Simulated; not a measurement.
# Cd2Pd6O8, PBE: a self-consistent calculation at fixed positions

Program: an electronic-structure code (development build), plane waves with its own PAW datasets. The cell is strained, with displaced atoms. It was generated, and needn't be a real material.

## Input

Lengths are in Å, energies in eV and positions fractional. Keys for the starting density, mixing and convergence are left out.

```yaml
crystal:
  lattice:
    - [5.739516, -0.02464, -0.028434]
    - [-0.02464, 5.708591, 0.015101]
    - [-0.028434, 0.015101, 5.66917]
  atoms:
    - { symbol: Cd, position: [0.989404, 0.009758, 0.023711] }
    - { symbol: Cd, position: [0.486409, 0.522001, 0.447812] }
    - { symbol: Pd, position: [0.276336, 0.00779, 0.52132] }
    - { symbol: Pd, position: [0.466364, 0.740123, 0.001476] }
    - { symbol: Pd, position: [0.737412, 0.006918, 0.53595] }
    - { symbol: Pd, position: [0.480694, 0.256066, 0.997616] }
    - { symbol: Pd, position: [0.012412, 0.522135, 0.768905] }
    - { symbol: Pd, position: [0.965796, 0.475482, 0.24115] }
    - { symbol: O, position: [0.233644, 0.293976, 0.239596] }
    - { symbol: O, position: [0.228415, 0.748218, 0.749816] }
    - { symbol: O, position: [0.715378, 0.733531, 0.246549] }
    - { symbol: O, position: [0.72976, 0.239631, 0.736661] }
    - { symbol: O, position: [0.751932, 0.735155, 0.745042] }
    - { symbol: O, position: [0.739092, 0.254657, 0.27332] }
    - { symbol: O, position: [0.244039, 0.253218, 0.728577] }
    - { symbol: O, position: [0.219907, 0.730637, 0.22843] }
kpoints:
  mp_grid: { grid: [3, 3, 3], shift: [0.0, 0.0, 0.0] }
magnetization:
  spin_polarized: false
scf:
  occupations: { method: fermi_dirac }
  lower_state_search: "off"
hamiltonian:
  pseudopotentials: { kind: paw }
  xc: pbe
basis:
  ecutwfc: 420
```

## Result

- Free energy: -62870.3958 eV per cell, -3929.3997 eV per atom (its zero depends on the PAW datasets)
- Energy extrapolated to zero smearing: -62870.3429 eV per cell
- Valence electrons: 196
- k-points at the start of the run: 14
- Spin: not polarised

Electrons near each atom are the smooth valence density's integral over a sphere (radii in Å: Cd 1.40, Pd 1.40, O 0.95). The spheres may overlap, only waves up to 11 Å⁻¹ are summed, and the values aren't ionic charges.

| Atom | Electrons |
|---|---|
| Cd 1 | 18.55 |
| Cd 2 | 18.81 |
| Pd 3 | 17.66 |
| Pd 4 | 17.79 |
| Pd 5 | 18.03 |
| Pd 6 | 17.56 |
| Pd 7 | 17.94 |
| Pd 8 | 18.15 |
| O 9 | 5.73 |
| O 10 | 5.82 |
| O 11 | 5.68 |
| O 12 | 5.74 |
| O 13 | 5.67 |
| O 14 | 5.76 |
| O 15 | 5.72 |
| O 16 | 5.68 |

Long-wave Fourier components of the smooth valence density, as its integral over the cell times exp(-iG·r), in electrons:

| h k l | d, Å | Re | Im |
|---|---|---|---|
| 1 0 0 | 5.739 | -3.44 | -3.24 |
| 0 1 0 | 5.708 | -4.38 | -0.21 |
| 0 0 1 | 5.669 | 3.04 | -2.62 |
| 1 -1 0 | 4.065 | -0.31 | 4.19 |
| 1 0 -1 | 4.053 | 6.49 | -6.24 |
| 0 1 1 | 4.033 | -3.77 | 10.5 |
| 1 1 0 | 4.030 | 3.94 | 0.21 |
| 1 0 1 | 4.013 | 11.2 | -1.10 |
| 0 1 -1 | 4.012 | 1.78 | -9.50 |
| 1 -1 -1 | 3.320 | -1.33 | 5.85 |
| 1 1 -1 | 3.290 | 12.7 | 9.13 |
| 1 -1 1 | 3.287 | 4.78 | -7.68 |
| 1 1 1 | 3.280 | -5.13 | -6.38 |
| 2 0 0 | 2.870 | 13.7 | 8.73 |

This state isn't known to be the ground state.
